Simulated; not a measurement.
# Cl4F12, PBEsol: a self-consistent calculation at fixed positions

Program: an electronic-structure code (development build), plane waves with its own PAW datasets. The cell is strained, with displaced atoms. It was generated, and needn't be a real material.

## Input

Lengths are in Å, energies in eV and positions fractional. Keys for the starting density, mixing and convergence are left out.

```yaml
crystal:
  lattice:
    - [8.74208, 0.015428, 0.005643]
    - [0.010653, 5.962836, 0.018085]
    - [0.002892, 0.013423, 4.446436]
  atoms:
    - { symbol: Cl, position: [0.160653, 0.261136, 0.366967] }
    - { symbol: Cl, position: [0.353009, 0.758091, 0.883395] }
    - { symbol: Cl, position: [0.673703, 0.270034, 0.088988] }
    - { symbol: Cl, position: [0.835575, 0.717844, 0.582128] }
    - { symbol: F, position: [0.034535, 0.292354, 0.12473] }
    - { symbol: F, position: [0.463333, 0.772719, 0.58749] }
    - { symbol: F, position: [0.538533, 0.294646, 0.392258] }
    - { symbol: F, position: [0.977301, 0.727187, 0.934228] }
    - { symbol: F, position: [0.156169, 0.552304, 0.37354] }
    - { symbol: F, position: [0.354903, 0.471153, 0.852613] }
    - { symbol: F, position: [0.629103, 0.949277, 0.16963] }
    - { symbol: F, position: [0.843476, 0.053583, 0.591516] }
    - { symbol: F, position: [0.876708, 0.46657, 0.638915] }
    - { symbol: F, position: [0.66192, 0.514359, 0.151304] }
    - { symbol: F, position: [0.340175, 0.050133, 0.831644] }
    - { symbol: F, position: [0.145461, 0.006995, 0.35737] }
kpoints:
  mp_grid: { grid: [2, 3, 4], shift: [0.0, 0.0, 0.5] }
magnetization:
  spin_polarized: false
scf:
  occupations: { method: fermi_dirac }
  lower_state_search: "off"
hamiltonian:
  pseudopotentials: { kind: paw }
  xc: pbesol
basis:
  ecutwfc: 420
```

## Result

- Free energy: -13821.9427 eV per cell, -863.8714 eV per atom (its zero depends on the PAW datasets)
- Energy extrapolated to zero smearing: -13821.8985 eV per cell
- Valence electrons: 112
- k-points at the start of the run: 12
- Spin: not polarised

Electrons near each atom are the smooth valence density's integral over a sphere (radii in Å: Cl 1.28, F 0.96). The spheres may overlap, only waves up to 11 Å⁻¹ are summed, and the values aren't ionic charges.

| Atom | Electrons |
|---|---|
| Cl 1 | 7.95 |
| Cl 2 | 6.94 |
| Cl 3 | 7.15 |
| Cl 4 | 6.65 |
| F 5 | 6.79 |
| F 6 | 6.68 |
| F 7 | 6.59 |
| F 8 | 6.49 |
| F 9 | 6.69 |
| F 10 | 6.67 |
| F 11 | 6.55 |
| F 12 | 6.54 |
| F 13 | 6.78 |
| F 14 | 6.89 |
| F 15 | 6.66 |
| F 16 | 6.85 |

Long-wave Fourier components of the smooth valence density, as its integral over the cell times exp(-iG·r), in electrons:

| h k l | d, Å | Re | Im |
|---|---|---|---|
| 1 0 0 | 8.742 | 0.53 | -0.83 |
| 0 1 0 | 5.963 | -5.57 | -1.90 |
| 1 1 0 | 4.934 | -2.91 | -3.62 |
| 1 -1 0 | 4.918 | -3.42 | -0.23 |
| 0 0 1 | 4.446 | -3.86 | -4.21 |
| 2 0 0 | 4.371 | 0.91 | -0.30 |
| 1 0 1 | 3.965 | -2.70 | -3.01 |
| 1 0 -1 | 3.961 | -9.01 | 1.17 |
| 0 1 1 | 3.575 | -17.3 | 1.25 |
| 0 1 -1 | 3.554 | 11.7 | 0.10 |
| 2 1 0 | 3.531 | -15.6 | 2.16 |
| 2 -1 0 | 3.519 | 10.8 | -2.68 |
| 1 1 1 | 3.312 | -0.12 | 0.33 |
| 1 -1 -1 | 3.305 | -3.56 | -0.59 |

This state isn't known to be the ground state.
